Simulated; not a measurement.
# Mo4B4, r2SCAN with spin-orbit coupling: a self-consistent calculation at fixed positions

Program: an electronic-structure code (development build), plane waves with its own PAW datasets. The cell matches entry 9008953 of the Crystallography Open Database, at 1.014 times its volume per atom.

## Input

Lengths are in Å, energies in eV and positions fractional. Keys for the starting density, mixing and convergence are left out.

```yaml
crystal:
  lattice:
    - [0.0, 3.119013, 0.0]
    - [3.119013, 0.0, 0.0]
    - [1.559507, 1.559507, -8.523294]
  atoms:
    - { symbol: Mo, position: [0.197, 0.197, 0.606], spin: 2, spin_axis: [0.17714, 0.17714, -0.96811] }
    - { symbol: Mo, position: [0.947, 0.447, 0.106], spin: 2, spin_axis: [0.17714, 0.17714, -0.96811] }
    - { symbol: Mo, position: [0.553, 0.053, 0.894], spin: 2, spin_axis: [0.17714, 0.17714, -0.96811] }
    - { symbol: Mo, position: [0.803, 0.803, 0.394], spin: 2, spin_axis: [0.17714, 0.17714, -0.96811] }
    - { symbol: B, position: [0.352, 0.352, 0.296] }
    - { symbol: B, position: [0.102, 0.602, 0.796] }
    - { symbol: B, position: [0.398, 0.898, 0.204] }
    - { symbol: B, position: [0.648, 0.648, 0.704] }
kpoints:
  mp_grid: { grid: [6, 6, 2], shift: [0.5, 0.5, 0.0] }
magnetization:
  noncollinear: true
  spin_orbit: true
scf:
  occupations: { method: fermi_dirac }
hamiltonian:
  pseudopotentials: { kind: paw_fr }
  xc: r2scan
basis:
  ecutwfc: 500
```

## Result

- Free energy: -20477.4547 eV per cell, -2559.6818 eV per atom (its zero depends on the PAW datasets)
- Energy extrapolated to zero smearing: -20477.4038 eV per cell
- Valence electrons: 68
- k-points at the start of the run: 24
- Spin: spinor wavefunctions, with every site's spin moment under 0.01 μB

Electrons near each atom are the smooth valence density's integral over a sphere (radii in Å: Mo 1.40, B 1.15). The spheres may overlap, only waves up to 11 Å⁻¹ are summed, and the values aren't ionic charges.

| Atom | Electrons |
|---|---|
| Mo 1 | 13.02 |
| Mo 2 | 13.02 |
| Mo 3 | 13.02 |
| Mo 4 | 13.02 |
| B 5 | 3.46 |
| B 6 | 3.46 |
| B 7 | 3.46 |
| B 8 | 3.46 |

Long-wave Fourier components of the smooth valence density, as its integral over the cell times exp(-iG·r), in electrons:

| h k l | d, Å | Re | Im |
|---|---|---|---|
| 0 0 2 | 4.262 | 2.80 | 0.00 |
| 0 1 1 | 3.068 | 3.45 | 3.45 |
| 1 0 1 | 3.068 | 3.45 | -3.45 |
| 0 1 0 | 3.068 | 3.45 | -3.45 |
| 1 0 0 | 3.068 | 3.45 | 3.45 |
| 0 1 2 | 2.734 | -9.43 | 9.43 |
| 1 0 2 | 2.734 | -9.43 | -9.43 |
| 0 1 -1 | 2.734 | -9.43 | -9.43 |
| 1 0 -1 | 2.734 | -9.43 | 9.43 |
| 0 1 3 | 2.301 | 11.0 | 11.0 |
| 1 0 3 | 2.301 | 11.0 | -11.0 |
| 0 1 -2 | 2.301 | 11.0 | -11.0 |
| 1 0 -2 | 2.301 | 11.0 | 11.0 |
| 1 1 2 | 2.135 | -15.9 | 0.00 |

This state isn't known to be the ground state.
